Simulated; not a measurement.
# NiNC2S2, PBE +U with spin-orbit coupling: a self-consistent calculation at fixed positions

Program: an electronic-structure code (development build), plane waves with its own PAW datasets. The cell is a crystal's, with a point defect. It was generated, and needn't be a real material.

## Input

Lengths are in Å, energies in eV and positions fractional. Keys for the starting density, mixing and convergence are left out.

```yaml
crystal:
  lattice:
    - [-0.017906, 3.78656, -0.013783]
    - [5.403813, -1.919274, 0.005646]
    - [1.905311, 0.013209, -6.014126]
  atoms:
    - { symbol: Ni, position: [0.966568, 0.9876, 0.016486], spin: 2, spin_axis: [0.30201, 0.00209, -0.9533] }
    - { symbol: "N", position: [0.138222, 0.262139, 0.168546] }
    - { symbol: C, position: [0.762034, 0.527702, 0.789741] }
    - { symbol: C, position: [0.2587, 0.484167, 0.195338] }
    - { symbol: S, position: [0.633055, 0.233663, 0.762538] }
    - { symbol: S, position: [0.385469, 0.763425, 0.249387] }
kpoints:
  mp_grid: { grid: [5, 4, 3], shift: [0.0, 0.5, 0.5] }
magnetization:
  noncollinear: true
  spin_orbit: true
scf:
  occupations: { method: cold, width: 0.1938 }
hamiltonian:
  pseudopotentials: { kind: paw_fr }
  xc: pbe
  hubbard:
    projectors: all-electron-ortho-atomic
    sites: [{ species: Ni, l: d, u_eff: 2.14 }]
basis:
  ecutwfc: 420
```

## Result

- Free energy: -8524.0205 eV per cell, -1420.6701 eV per atom (its zero depends on the PAW datasets)
- Energy extrapolated to zero smearing: -8524.0254 eV per cell
- Valence electrons: 43
- k-points at the start of the run: 60
- Spin: spinor wavefunctions
- Total spin moment of the cell: about (0.8, 0.0, -0.5) μB

Electrons near each atom are the smooth valence density's integral over a sphere (radii in Å: Ni 1.38, N 1.02, C 1.06, S 1.32). The spheres may overlap, only waves up to 11 Å⁻¹ are summed, and the values aren't ionic charges. The spin moments are the program's own, under a smooth weight round each atom that overlaps its neighbours', so an atom can show some of a neighbour's spin and they needn't add up to the total.

| Atom | Electrons | Spin moment (x, y, z), μB |
|---|---|---|
| Ni 1 | 17.37 | 0.82, 0.03, -0.50 |
| N 2 | 5.12 | 0.09, 0.00, -0.05 |
| C 3 | 3.49 | -0.09, -0.01, 0.06 |
| C 4 | 4.52 | 0.02, 0.00, -0.01 |
| S 5 | 5.58 | 0.01, 0.00, 0.00 |
| S 6 | 5.66 | 0.03, 0.00, -0.02 |

Eigenvalues of the Hubbard occupation matrices (spin and orbital together):

- Ni 1 3d: 0.13 0.81 0.94 0.97 0.97 0.98 0.98 0.98 0.98 0.99

Long-wave Fourier components of the smooth valence density, as its integral over the cell times exp(-iG·r), in electrons:

| h k l | d, Å | Re | Im |
|---|---|---|---|
| 0 0 1 | 6.014 | 21.1 | -5.61 |
| 0 1 0 | 5.142 | 10.1 | -2.78 |
| 0 1 1 | 4.667 | 17.6 | -2.58 |
| 1 -1 0 | 3.566 | 12.8 | 4.87 |
| 1 0 0 | 3.540 | 12.1 | 0.48 |
| 0 1 -1 | 3.430 | 10.3 | 0.38 |
| 1 0 1 | 3.211 | 3.97 | -1.32 |
| 1 -1 -1 | 3.208 | 4.42 | 7.10 |
| 0 1 2 | 3.024 | 14.1 | 0.25 |
| 0 0 2 | 3.007 | 2.84 | -5.66 |
| 1 -1 1 | 2.944 | 23.8 | -0.74 |
| 1 0 -1 | 2.913 | 23.2 | 4.24 |
| 0 2 1 | 2.674 | 14.4 | 3.39 |
| 0 2 0 | 2.571 | 9.05 | 2.07 |

This state isn't known to be the ground state.
